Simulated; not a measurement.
# K4Ag2Sb2, LDA with spin-orbit coupling: a self-consistent calculation at fixed positions

Program: an electronic-structure code (development build), plane waves with its own PAW datasets. The cell is a known structure type with other elements put in, at an estimated volume, with no exact symmetry. It was generated, and needn't be a real material.

## Input

Lengths are in Å, energies in eV and positions fractional. Keys for the starting density, mixing and convergence are left out.

```yaml
crystal:
  lattice:
    - [5.28212048, 4.00549364, -0.06568067]
    - [5.50755756, -4.2893978, 0.00554681]
    - [0.03617237, 0.05395744, -6.19278263]
  atoms:
    - { symbol: K, position: [0.674754, 0.980267, 0.754267] }
    - { symbol: K, position: [0.318605, 0.020207, 0.26188] }
    - { symbol: K, position: [0.974353, 0.675128, 0.23839] }
    - { symbol: K, position: [0.025315, 0.319212, 0.742085] }
    - { symbol: Ag, position: [0.492527, 0.505933, 0.99402] }
    - { symbol: Ag, position: [0.492428, 0.499157, 0.49889] }
    - { symbol: Sb, position: [0.226949, 0.773069, 0.737048] }
    - { symbol: Sb, position: [0.75865, 0.239718, 0.253647] }
kpoints:
  mp_grid: { grid: [3, 3, 3], shift: [0.5, 0.5, 0.0] }
magnetization:
  noncollinear: true
  spin_orbit: true
scf:
  occupations: { method: cold, width: 0.1948 }
hamiltonian:
  pseudopotentials: { kind: paw_fr }
  xc: lda
basis:
  ecutwfc: 420
```

## Result

- Free energy: -33585.1870 eV per cell, -4198.1484 eV per atom (its zero depends on the PAW datasets)
- Energy extrapolated to zero smearing: -33585.1870 eV per cell
- Valence electrons: 104
- k-points at the start of the run: 14
- Spin: spinor wavefunctions, with every site's spin moment under 0.01 μB

Electrons near each atom are the smooth valence density's integral over a sphere (radii in Å: K 1.40, Ag 1.40, Sb 1.40). The spheres may overlap, only waves up to 11 Å⁻¹ are summed, and the values aren't ionic charges.

| Atom | Electrons |
|---|---|
| K 1 | 7.83 |
| K 2 | 7.83 |
| K 3 | 7.82 |
| K 4 | 7.82 |
| Ag 5 | 18.02 |
| Ag 6 | 18.09 |
| Sb 7 | 13.18 |
| Sb 8 | 13.18 |

Long-wave Fourier components of the smooth valence density, as the integral over the cell of the density times exp(-iG·r), in electrons:

| h k l | d, Å | Re | Im |
|---|---|---|---|
| 0 1 0 | 6.745 | -23.4 | 0.31 |
| 1 0 0 | 6.405 | -23.4 | -1.63 |
| 0 0 1 | 6.192 | -1.57 | 0.51 |
| 1 1 0 | 5.389 | 42.4 | 0.86 |
| 0 1 -1 | 4.577 | 12.6 | 0.12 |
| 0 1 1 | 4.546 | -13.6 | 1.49 |
| 1 0 1 | 4.499 | 13.6 | 1.74 |
| 1 0 -1 | 4.406 | -13.2 | 1.09 |
| 1 -1 0 | 4.143 | 0.57 | 0.00 |
| 1 1 1 | 4.090 | -1.21 | 0.92 |
| 1 1 -1 | 4.041 | -0.93 | 0.11 |
| 1 -1 1 | 3.472 | -16.5 | 1.41 |
| 1 -1 -1 | 3.415 | 18.2 | -0.07 |
| 0 2 0 | 3.373 | 12.2 | 0.39 |

This state isn't known to be the ground state.
